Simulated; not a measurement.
# EuB2Al2, PBE: a self-consistent calculation at fixed positions

Program: an electronic-structure code (development build), plane waves with its own PAW datasets. The cell is a known structure type with other elements put in, at an estimated volume. It was generated, and needn't be a real material.

## Input

Lengths are in Å, energies in eV and positions fractional. Keys for the starting density, mixing and convergence are left out.

```yaml
crystal:
  lattice:
    - [1.924863, 3.333959, 0.0]
    - [-1.924863, 3.333959, 0.0]
    - [0.0, 0.0, 6.687231]
  atoms:
    - { symbol: Eu, position: [0.0, 0.0, 0.0] }
    - { symbol: B, position: [0.33333, 0.33334, 0.2684] }
    - { symbol: B, position: [0.66667, 0.66666, 0.7316] }
    - { symbol: Al, position: [0.33333, 0.33334, 0.6383] }
    - { symbol: Al, position: [0.66667, 0.66666, 0.3617] }
kpoints:
  mp_grid: { grid: [5, 5, 3], shift: [0.0, 0.0, 0.0] }
magnetization:
  spin_polarized: false
scf:
  occupations: { method: fermi_dirac }
  lower_state_search: "off"
hamiltonian:
  pseudopotentials: { kind: paw }
  xc: pbe
basis:
  ecutwfc: 420
```

## Result

- Free energy: -10147.2952 eV per cell, -2029.4590 eV per atom (its zero depends on the PAW datasets)
- Energy extrapolated to zero smearing: -10146.9008 eV per cell
- Valence electrons: 29
- k-points at the start of the run: 12
- Spin: not polarised

Electrons near each atom are the smooth valence density's integral over a sphere (radii in Å: Eu 1.40, B 1.15, Al 1.40). The spheres may overlap, only waves up to 11 Å⁻¹ are summed, and the values aren't ionic charges.

| Atom | Electrons |
|---|---|
| Eu 1 | 14.72 |
| B 2 | 2.62 |
| B 3 | 2.62 |
| Al 4 | 2.16 |
| Al 5 | 2.16 |

Long-wave Fourier components of the smooth valence density, as its integral over the cell times exp(-iG·r), in electrons:

| h k l | d, Å | Re | Im |
|---|---|---|---|
| 0 0 1 | 6.687 | 11.4 | 0.00 |
| 0 0 2 | 3.344 | 6.93 | 0.00 |
| 1 0 0 | 3.334 | 8.07 | 0.00 |
| 0 1 0 | 3.334 | 8.07 | 0.00 |
| 1 1 0 | 3.334 | 8.07 | 0.00 |
| 1 0 1 | 2.984 | 8.19 | 0.00 |
| 1 0 -1 | 2.984 | 11.8 | 0.00 |
| 1 1 1 | 2.984 | 11.8 | 0.00 |
| 1 1 -1 | 2.984 | 8.19 | 0.00 |
| 0 1 1 | 2.984 | 8.19 | 0.00 |
| 0 1 -1 | 2.984 | 11.8 | 0.00 |
| 1 0 2 | 2.361 | 8.46 | 0.00 |
| 1 0 -2 | 2.361 | 8.06 | 0.00 |
| 1 1 2 | 2.361 | 8.06 | 0.00 |

This state isn't known to be the ground state.
